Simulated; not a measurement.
# Sr2F2Bi2Se4N, LDA: a self-consistent calculation at fixed positions

Program: an electronic-structure code (development build), plane waves with its own PAW datasets. The cell is a crystal's, with a point defect. It was generated, and needn't be a real material.

## Input

Lengths are in Å, energies in eV and positions fractional. Keys for the starting density, mixing and convergence are left out.

```yaml
crystal:
  lattice:
    - [4.25303, 0.020798, -0.06746]
    - [0.020798, 4.358785, 0.046587]
    - [-0.228462, 0.157772, 14.67793]
  atoms:
    - { symbol: Sr, position: [0.271091, 0.223421, 0.089392] }
    - { symbol: Sr, position: [0.781265, 0.71329, 0.899321] }
    - { symbol: F, position: [0.763941, 0.24542, 0.98712] }
    - { symbol: F, position: [0.254536, 0.79755, 0.995396] }
    - { symbol: Bi, position: [0.283237, 0.219892, 0.611095] }
    - { symbol: Bi, position: [0.81452, 0.74742, 0.352707] }
    - { symbol: Se, position: [0.236738, 0.262058, 0.373529] }
    - { symbol: Se, position: [0.710522, 0.704748, 0.6374] }
    - { symbol: Se, position: [0.241373, 0.220319, 0.819594] }
    - { symbol: Se, position: [0.74046, 0.822117, 0.186932] }
    - { symbol: "N", position: [0.806068, 0.182282, 0.746236] }
kpoints:
  mp_grid: { grid: [4, 4, 2], shift: [0.0, 0.5, 0.5] }
magnetization:
  spin_polarized: false
scf:
  occupations: { method: fermi_dirac, width: 0.1331 }
  lower_state_search: "off"
hamiltonian:
  pseudopotentials: { kind: paw }
  xc: lda
basis:
  ecutwfc: 420
```

## Result

- Free energy: -54561.6807 eV per cell, -4960.1528 eV per atom (its zero depends on the PAW datasets)
- Energy extrapolated to zero smearing: -54561.5679 eV per cell
- Valence electrons: 133
- k-points at the start of the run: 16
- Spin: not polarised

Electrons near each atom are the smooth valence density's integral over a sphere (radii in Å: Sr 1.40, F 0.96, Bi 1.40, Se 1.40, N 1.02). The spheres may overlap, only waves up to 11 Å⁻¹ are summed, and the values aren't ionic charges.

| Atom | Electrons |
|---|---|
| Sr 1 | 8.01 |
| Sr 2 | 8.02 |
| F 3 | 6.67 |
| F 4 | 6.68 |
| Bi 5 | 12.61 |
| Bi 6 | 12.79 |
| Se 7 | 14.91 |
| Se 8 | 14.82 |
| Se 9 | 14.94 |
| Se 10 | 15.14 |
| N 11 | 4.39 |

Long-wave Fourier components of the smooth valence density, as its integral over the cell times exp(-iG·r), in electrons:

| h k l | d, Å | Re | Im |
|---|---|---|---|
| 0 0 1 | 14.670 | 1.22 | 4.45 |
| 0 0 2 | 7.335 | -9.06 | 2.37 |
| 0 0 3 | 4.890 | 21.7 | 2.65 |
| 0 1 0 | 4.358 | 8.74 | -5.39 |
| 1 0 0 | 4.251 | 1.94 | 2.88 |
| 0 1 1 | 4.202 | 22.1 | -2.22 |
| 0 1 -1 | 4.153 | -8.80 | 4.65 |
| 1 0 -1 | 4.118 | -6.67 | 5.79 |
| 1 0 1 | 4.049 | 8.85 | -1.83 |
| 0 1 2 | 3.783 | 8.62 | -7.13 |
| 1 0 -2 | 3.730 | -15.4 | -23.3 |
| 0 1 -2 | 3.711 | -16.6 | 0.20 |
| 0 0 4 | 3.667 | -35.6 | -2.81 |
| 1 0 2 | 3.629 | 12.0 | 1.42 |

This state isn't known to be the ground state.
